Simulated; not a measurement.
# HgSr, a composed functional: a self-consistent calculation at fixed positions

Program: an electronic-structure code (development build), plane waves with its own PAW datasets. The cell is a known structure type with other elements put in, then strained and with its atoms displaced. It was generated, and needn't be a real material.

## Input

Lengths are in Å, energies in eV and positions fractional. Keys for the starting density, mixing and convergence are left out.

```yaml
crystal:
  lattice:
    - [3.945174, 0.001948, 0.000423]
    - [0.001948, 3.943312, -0.001537]
    - [0.000423, -0.001537, 3.939031]
  atoms:
    - { symbol: Hg, position: [0.003319, 0.982863, 0.984009] }
    - { symbol: Sr, position: [0.494011, 0.499768, 0.510317] }
kpoints:
  mp_grid: { grid: [5, 5, 5], shift: [0.5, 0.5, 0.0] }
magnetization:
  spin_polarized: false
scf:
  occupations: { method: cold, width: 0.2407 }
  lower_state_search: "off"
hamiltonian:
  pseudopotentials: { kind: paw }
  xc: { exchange: { pbe: 0.32, rpbe: 0.68 }, correlation: lyp }
basis:
  ecutwfc: 420
```

## Result

- Free energy: -17357.8138 eV per cell, -8678.9069 eV per atom (its zero depends on the PAW datasets)
- Energy extrapolated to zero smearing: -17357.8207 eV per cell
- Valence electrons: 30
- k-points at the start of the run: 63
- Spin: not polarised

Electrons near each atom are the smooth valence density's integral over a sphere (radii in Å: Hg 1.40, Sr 1.40). The spheres may overlap, only waves up to 11 Å⁻¹ are summed, and the values aren't ionic charges.

| Atom | Electrons |
|---|---|
| Hg 1 | 18.63 |
| Sr 2 | 8.05 |

Long-wave Fourier components of the smooth valence density, as its integral over the cell times exp(-iG·r), in electrons:

| h k l | d, Å | Re | Im |
|---|---|---|---|
| 1 0 0 | 3.945 | 9.07 | -0.55 |
| 0 1 0 | 3.943 | 8.98 | 1.62 |
| 0 0 1 | 3.939 | 9.00 | 1.91 |
| 1 1 0 | 2.790 | 15.9 | 1.18 |
| 0 1 -1 | 2.788 | 15.9 | 0.36 |
| 1 0 1 | 2.788 | 15.8 | 0.82 |
| 1 -1 0 | 2.788 | 15.8 | -1.35 |
| 1 0 -1 | 2.787 | 15.8 | -0.99 |
| 0 1 1 | 2.786 | 15.6 | 2.15 |
| 1 1 -1 | 2.277 | 6.16 | -0.45 |
| 1 1 1 | 2.276 | 5.97 | 1.81 |
| 1 -1 1 | 2.276 | 6.13 | -0.17 |
| 1 -1 -1 | 2.275 | 5.90 | -2.42 |
| 2 0 0 | 1.973 | 9.76 | -0.15 |

This state isn't known to be the ground state.
